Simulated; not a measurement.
# Si2Ta2Cr, PBE: a self-consistent calculation at fixed positions

Program: an electronic-structure code (development build), plane waves with its own PAW datasets. The cell is a known structure type with other elements put in, at an estimated volume. It was generated, and needn't be a real material.

## Input

Lengths are in Å, energies in eV and positions fractional. Keys for the starting density, mixing and convergence are left out.

```yaml
crystal:
  lattice:
    - [0.0, 0.0, 3.644924]
    - [3.898269, -2.586546, 1.822462]
    - [3.898269, 2.586546, -1.822462]
  atoms:
    - { symbol: Si, position: [0.7898, 0.7102, 0.2898] }
    - { symbol: Si, position: [0.2102, 0.2898, 0.7102] }
    - { symbol: Ta, position: [0.5, 0.71145, 0.71145] }
    - { symbol: Ta, position: [0.5, 0.28855, 0.28855] }
    - { symbol: Cr, position: [0.0, 0.0, 0.0] }
kpoints:
  mp_grid: { grid: [6, 4, 4], shift: [0.0, 0.5, 0.5] }
magnetization:
  spin_polarized: false
scf:
  occupations: { method: fermi_dirac }
  lower_state_search: "off"
hamiltonian:
  pseudopotentials: { kind: paw }
  xc: pbe
basis:
  ecutwfc: 420
```

## Result

- Free energy: -24515.9183 eV per cell, -4903.1837 eV per atom (its zero depends on the PAW datasets)
- Energy extrapolated to zero smearing: -24515.8512 eV per cell
- Valence electrons: 48
- k-points at the start of the run: 32
- Spin: not polarised

Electrons near each atom are the smooth valence density's integral over a sphere (radii in Å: Si 1.40, Ta 1.40, Cr 1.40). The spheres may overlap, only waves up to 11 Å⁻¹ are summed, and the values aren't ionic charges.

| Atom | Electrons |
|---|---|
| Si 1 | 4.20 |
| Si 2 | 4.20 |
| Ta 3 | 11.21 |
| Ta 4 | 11.21 |
| Cr 5 | 13.88 |

Long-wave Fourier components of the smooth valence density, as its integral over the cell times exp(-iG·r), in electrons:

| h k l | d, Å | Re | Im |
|---|---|---|---|
| 0 0 1 | 4.311 | 5.96 | 0.00 |
| 0 1 0 | 4.311 | 5.96 | 0.00 |
| 0 1 1 | 3.898 | -0.24 | 0.00 |
| 1 0 -1 | 3.302 | 10.7 | 0.00 |
| 1 1 0 | 3.302 | 10.7 | 0.00 |
| 1 0 0 | 2.980 | -3.01 | 0.00 |
| 1 1 -1 | 2.980 | -3.01 | 0.00 |
| 0 1 -1 | 2.587 | 18.0 | 0.00 |
| 1 0 -2 | 2.367 | 16.2 | 0.00 |
| 1 1 1 | 2.367 | 16.2 | 0.00 |
| 1 2 0 | 2.367 | 16.2 | 0.00 |
| 1 -1 -1 | 2.367 | 16.2 | 0.00 |
| 0 1 2 | 2.322 | 13.4 | 0.00 |
| 0 2 1 | 2.322 | 13.4 | 0.00 |

This state isn't known to be the ground state.
